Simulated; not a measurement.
# Cd2Cr2O8, PBE: a self-consistent calculation at fixed positions

Program: an electronic-structure code (development build), plane waves with its own PAW datasets. The cell is strained, with displaced atoms. It was generated, and needn't be a real material.

## Input

Lengths are in Å, energies in eV and positions fractional. Keys for the starting density, mixing and convergence are left out.

```yaml
crystal:
  lattice:
    - [2.748434, 4.288337, -0.000464]
    - [2.913478, -4.395768, -0.013395]
    - [0.016905, -0.010267, -7.070578]
  atoms:
    - { symbol: Cd, position: [0.989128, 0.020499, 0.005852] }
    - { symbol: Cd, position: [0.982736, 0.989555, 0.505221] }
    - { symbol: Cr, position: [0.357789, 0.660394, 0.737083] }
    - { symbol: Cr, position: [0.609786, 0.344424, 0.219817] }
    - { symbol: O, position: [0.240871, 0.745625, 0.993931] }
    - { symbol: O, position: [0.763002, 0.251901, 0.495595] }
    - { symbol: O, position: [0.71097, 0.202782, 0.045737] }
    - { symbol: O, position: [0.207638, 0.761651, 0.545021] }
    - { symbol: O, position: [0.262674, 0.26653, 0.752845] }
    - { symbol: O, position: [0.775293, 0.731087, 0.269959] }
    - { symbol: O, position: [0.25449, 0.210792, 0.237874] }
    - { symbol: O, position: [0.758716, 0.790894, 0.767309] }
kpoints:
  mp_grid: { grid: [4, 4, 3], shift: [0.0, 0.5, 0.5] }
magnetization:
  spin_polarized: false
scf:
  occupations: { method: fermi_dirac }
  lower_state_search: "off"
hamiltonian:
  pseudopotentials: { kind: paw }
  xc: pbe
basis:
  ecutwfc: 420
```

## Result

- Free energy: -27795.7242 eV per cell, -2316.3103 eV per atom (its zero depends on the PAW datasets)
- Energy extrapolated to zero smearing: -27795.6988 eV per cell
- Valence electrons: 116
- k-points at the start of the run: 24
- Spin: not polarised

Electrons near each atom are the smooth valence density's integral over a sphere (radii in Å: Cd 1.40, Cr 1.40, O 0.95). The spheres may overlap, only waves up to 11 Å⁻¹ are summed, and the values aren't ionic charges.

| Atom | Electrons |
|---|---|
| Cd 1 | 18.92 |
| Cd 2 | 19.00 |
| Cr 3 | 14.06 |
| Cr 4 | 15.04 |
| O 5 | 5.40 |
| O 6 | 5.40 |
| O 7 | 5.70 |
| O 8 | 5.61 |
| O 9 | 5.48 |
| O 10 | 5.55 |
| O 11 | 5.70 |
| O 12 | 5.58 |

Long-wave Fourier components of the smooth valence density, as the integral over the cell of the density times exp(-iG·r), in electrons:

| h k l | d, Å | Re | Im |
|---|---|---|---|
| 0 0 1 | 7.071 | 1.74 | 0.20 |
| 0 1 0 | 4.825 | 23.9 | -0.62 |
| 1 0 0 | 4.660 | 18.5 | 1.32 |
| 1 -1 0 | 4.340 | 27.0 | 0.35 |
| 0 1 1 | 3.996 | -19.9 | -5.31 |
| 0 1 -1 | 3.975 | 21.0 | -5.14 |
| 1 0 1 | 3.895 | 14.1 | 1.24 |
| 1 0 -1 | 3.887 | -21.3 | -1.31 |
| 1 -1 -1 | 3.703 | 22.8 | 3.10 |
| 1 -1 1 | 3.694 | -22.8 | -0.93 |
| 0 0 2 | 3.535 | 8.84 | -10.2 |
| 0 1 2 | 2.859 | 31.1 | -1.27 |
| 0 1 -2 | 2.844 | 39.1 | -0.90 |
| 1 1 0 | 2.829 | 42.3 | 7.28 |

This state isn't known to be the ground state. Spin polarisation was switched off, and a magnetic state may lie much lower.
